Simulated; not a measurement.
# Cl8Na6Mn, r2SCAN: a self-consistent calculation at fixed positions

Program: an electronic-structure code (development build), plane waves with its own PAW datasets. The cell matches entry 2106617 of the Crystallography Open Database, at 1.041 times its volume per atom.

## Input

Lengths are in Å, energies in eV and positions fractional. Keys for the starting density, mixing and convergence are left out.

```yaml
crystal:
  lattice:
    - [0.0, 5.68918233, 5.68918233]
    - [5.68918233, 0.0, 5.68918233]
    - [5.68918233, 5.68918233, 0.0]
  atoms:
    - { symbol: Cl, position: [0.25, 0.25, 0.25] }
    - { symbol: Cl, position: [0.75, 0.75, 0.75] }
    - { symbol: Na, position: [0.5, 0.0, 0.0] }
    - { symbol: Na, position: [0.5, 0.0, 0.5] }
    - { symbol: Na, position: [0.0, 0.5, 0.5] }
    - { symbol: Na, position: [0.0, 0.5, 0.0] }
    - { symbol: Na, position: [0.5, 0.5, 0.0] }
    - { symbol: Na, position: [0.0, 0.0, 0.5] }
    - { symbol: Cl, position: [0.7713, 0.2287, 0.2287] }
    - { symbol: Cl, position: [0.2287, 0.7713, 0.2287] }
    - { symbol: Cl, position: [0.2287, 0.7713, 0.7713] }
    - { symbol: Cl, position: [0.7713, 0.2287, 0.7713] }
    - { symbol: Cl, position: [0.2287, 0.2287, 0.7713] }
    - { symbol: Cl, position: [0.7713, 0.7713, 0.2287] }
    - { symbol: Mn, position: [0.0, 0.0, 0.0] }
kpoints:
  mp_grid: { grid: [3, 3, 3], shift: [0.0, 0.0, 0.0] }
magnetization:
  spin_polarized: false
scf:
  occupations: { method: fermi_dirac }
  lower_state_search: "off"
hamiltonian:
  pseudopotentials: { kind: paw }
  xc: r2scan
basis:
  ecutwfc: 500
```

## Result

- Free energy: -21529.8544 eV per cell, -1435.3236 eV per atom (its zero depends on the PAW datasets)
- Energy extrapolated to zero smearing: -21529.7197 eV per cell
- Valence electrons: 125
- k-points at the start of the run: 4
- Spin: not polarised

Electrons near each atom are the smooth valence density's integral over a sphere (radii in Å: Cl 1.28, Na 1.40, Mn 1.40). The spheres may overlap, only waves up to 11 Å⁻¹ are summed, and the values aren't ionic charges.

| Atom | Electrons |
|---|---|
| Cl 1 | 6.25 |
| Cl 2 | 6.25 |
| Na 3 | 8.22 |
| Na 4 | 8.22 |
| Na 5 | 8.22 |
| Na 6 | 8.22 |
| Na 7 | 8.22 |
| Na 8 | 8.22 |
| Cl 9 | 6.23 |
| Cl 10 | 6.23 |
| Cl 11 | 6.23 |
| Cl 12 | 6.23 |
| Cl 13 | 6.23 |
| Cl 14 | 6.23 |
| Mn 15 | 13.86 |

Long-wave Fourier components of the smooth valence density, as its integral over the cell times exp(-iG·r), in electrons:

| h k l | d, Å | Re | Im |
|---|---|---|---|
| 0 0 1 | 6.569 | 18.5 | 0.00 |
| 0 1 0 | 6.569 | 18.5 | 0.00 |
| 1 0 0 | 6.569 | 18.5 | 0.00 |
| 1 1 1 | 6.569 | 18.5 | 0.00 |
| 0 1 1 | 5.689 | -2.36 | 0.00 |
| 1 0 1 | 5.689 | -2.36 | 0.00 |
| 1 1 0 | 5.689 | -2.36 | 0.00 |
| 0 1 -1 | 4.023 | -2.03 | 0.00 |
| 1 0 -1 | 4.023 | -2.03 | 0.00 |
| 1 1 2 | 4.023 | -2.03 | 0.00 |
| 1 -1 0 | 4.023 | -2.03 | 0.00 |
| 1 2 1 | 4.023 | -2.03 | 0.00 |
| 2 1 1 | 4.023 | -2.03 | 0.00 |
| 0 1 2 | 3.431 | 9.98 | 0.00 |

This state isn't known to be the ground state.
